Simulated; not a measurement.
# C4N2PH9, PBE: a self-consistent calculation at fixed positions

Program: an electronic-structure code (development build), plane waves with its own PAW datasets. The system is an isolated atom, molecule or cluster in a periodic box.

## Input

Lengths are in Å, energies in eV and positions fractional. Keys for the starting density, mixing and convergence are left out.

```yaml
crystal:
  lattice:
    - [13.119437, 0.0, 0.0]
    - [0.0, 12.029923, 0.0]
    - [0.0, 0.0, 15.256054]
  atoms:
    - { symbol: C, position: [0.593012108, 0.515227903, 0.600441268] }
    - { symbol: "N", position: [0.543858981, 0.508299073, 0.515920533] }
    - { symbol: P, position: [0.583972388, 0.58073183, 0.44152519] }
    - { symbol: C, position: [0.533340617, 0.570356615, 0.329247619] }
    - { symbol: "N", position: [0.467347263, 0.469943896, 0.324205524] }
    - { symbol: C, position: [0.375493403, 0.47356214, 0.357842702] }
    - { symbol: C, position: [0.540233017, 0.43534689, 0.663221296] }
    - { symbol: H, position: [0.585481748, 0.596764208, 0.625858932] }
    - { symbol: H, position: [0.672236234, 0.495267317, 0.598987112] }
    - { symbol: H, position: [0.48617996, 0.642551654, 0.317526033] }
    - { symbol: H, position: [0.587217409, 0.568064024, 0.281860326] }
    - { symbol: H, position: [0.344915427, 0.549043745, 0.385201993] }
    - { symbol: H, position: [0.327763766, 0.401835972, 0.352728432] }
    - { symbol: H, position: [0.468295634, 0.466841263, 0.691938772] }
    - { symbol: H, position: [0.588087829, 0.413846326, 0.718139674] }
    - { symbol: H, position: [0.524677608, 0.357448346, 0.628587896] }
kpoints:
  mp_grid: { grid: [1, 1, 1], shift: [0.0, 0.0, 0.0] }
magnetization:
  spin_polarized: false
scf:
  occupations: { method: cold, width: 0.0594 }
  lower_state_search: "off"
hamiltonian:
  pseudopotentials: { kind: paw }
  xc: pbe
basis:
  ecutwfc: 420
```

## Result

- Free energy: -2668.7984 eV per cell, -166.7999 eV per atom (its zero depends on the PAW datasets)
- Energy extrapolated to zero smearing: -2668.7984 eV per cell
- Valence electrons: 40
- k-points at the start of the run: 1
- Spin: not polarised

Electrons near each atom are the smooth valence density's integral over a sphere (radii in Å: C 1.06, N 1.02, P 1.39, H 0.66). The spheres may overlap, only waves up to 11 Å⁻¹ are summed, and the values aren't ionic charges.

| Atom | Electrons |
|---|---|
| C 1 | 4.81 |
| N 2 | 5.29 |
| P 3 | 5.69 |
| C 4 | 4.68 |
| N 5 | 5.29 |
| C 6 | 4.70 |
| C 7 | 4.64 |
| H 8 | 0.92 |
| H 9 | 0.91 |
| H 10 | 0.88 |
| H 11 | 0.97 |
| H 12 | 0.89 |
| H 13 | 0.90 |
| H 14 | 0.86 |
| H 15 | 0.89 |
| H 16 | 0.87 |

Long-wave Fourier components of the smooth valence density, as its integral over the cell times exp(-iG·r), in electrons:

| h k l | d, Å | Re | Im |
|---|---|---|---|
| 0 0 1 | 15.256 | -25.8 | -5.89 |
| 1 0 0 | 13.119 | -34.0 | 4.51 |
| 0 1 0 | 12.030 | -35.8 | 1.27 |
| 1 0 1 | 9.947 | 16.1 | 0.62 |
| 1 0 -1 | 9.947 | 27.3 | -8.77 |
| 0 1 1 | 9.446 | 26.6 | 3.54 |
| 0 1 -1 | 9.446 | 19.7 | -6.93 |
| 1 1 0 | 8.867 | 28.2 | -4.90 |
| 1 -1 0 | 8.867 | 32.7 | -2.72 |
| 1 1 1 | 7.666 | -15.9 | 2.53 |
| 1 1 -1 | 7.666 | -19.6 | 7.31 |
| 1 -1 1 | 7.666 | -12.6 | -3.87 |
| 1 -1 -1 | 7.666 | -29.9 | 8.15 |
| 0 0 2 | 7.628 | -1.20 | 4.67 |

This state isn't known to be the ground state.
